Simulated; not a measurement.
# Th2S2O2, PBE with spin-orbit coupling: a self-consistent calculation at fixed positions

Program: an electronic-structure code (development build), plane waves with its own PAW datasets. The cell matches entry 4329799 of the Crystallography Open Database, at 0.984 times its volume per atom.

## Input

Lengths are in Å, energies in eV and positions fractional. Keys for the starting density, mixing and convergence are left out.

```yaml
crystal:
  lattice:
    - [3.936268, 0.0, 0.0]
    - [0.0, 3.936268, 0.0]
    - [0.0, 0.0, 6.709755]
  atoms:
    - { symbol: Th, position: [0.25, 0.25, 0.20075] }
    - { symbol: Th, position: [0.75, 0.75, 0.79925] }
    - { symbol: S, position: [0.25, 0.25, 0.6383] }
    - { symbol: S, position: [0.75, 0.75, 0.3617] }
    - { symbol: O, position: [0.75, 0.25, 0.0] }
    - { symbol: O, position: [0.25, 0.75, 0.0] }
kpoints:
  mp_grid: { grid: [5, 5, 3], shift: [0.5, 0.5, 0.5] }
magnetization:
  noncollinear: true
  spin_orbit: true
scf:
  occupations: { method: methfessel_paxton, width: 0.016 }
hamiltonian:
  pseudopotentials: { kind: paw_fr }
  xc: pbe
basis:
  ecutwfc: 420
```

## Result

- Free energy: -29566.0722 eV per cell, -4927.6787 eV per atom (its zero depends on the PAW datasets)
- Energy extrapolated to zero smearing: -29566.0722 eV per cell
- Valence electrons: 48
- k-points at the start of the run: 12
- Spin: spinor wavefunctions, with every site's spin moment under 0.01 μB

Electrons near each atom are the smooth valence density's integral over a sphere (radii in Å: Th 1.40, S 1.32, O 0.95). The spheres may overlap, only waves up to 11 Å⁻¹ are summed, and the values aren't ionic charges.

| Atom | Electrons |
|---|---|
| Th 1 | 8.56 |
| Th 2 | 8.56 |
| S 3 | 5.45 |
| S 4 | 5.45 |
| O 5 | 5.77 |
| O 6 | 5.77 |

Long-wave Fourier components of the smooth valence density, as its integral over the cell times exp(-iG·r), in electrons:

| h k l | d, Å | Re | Im |
|---|---|---|---|
| 0 0 1 | 6.710 | 10.3 | 0.00 |
| 0 1 1 | 3.395 | -4.19 | 0.00 |
| 0 1 -1 | 3.395 | 4.19 | 0.00 |
| 1 0 1 | 3.395 | -4.19 | 0.00 |
| 1 0 -1 | 3.395 | 4.19 | 0.00 |
| 0 0 2 | 3.355 | 0.86 | 0.00 |
| 1 1 0 | 2.783 | -2.68 | 0.00 |
| 1 -1 0 | 2.783 | 2.68 | 0.00 |
| 1 1 1 | 2.571 | 8.97 | 0.00 |
| 1 1 -1 | 2.571 | 8.97 | 0.00 |
| 1 -1 1 | 2.571 | -8.97 | 0.00 |
| 1 -1 -1 | 2.571 | -8.97 | 0.00 |
| 0 1 2 | 2.553 | -6.89 | 0.00 |
| 0 1 -2 | 2.553 | 6.89 | 0.00 |

This state isn't known to be the ground state.
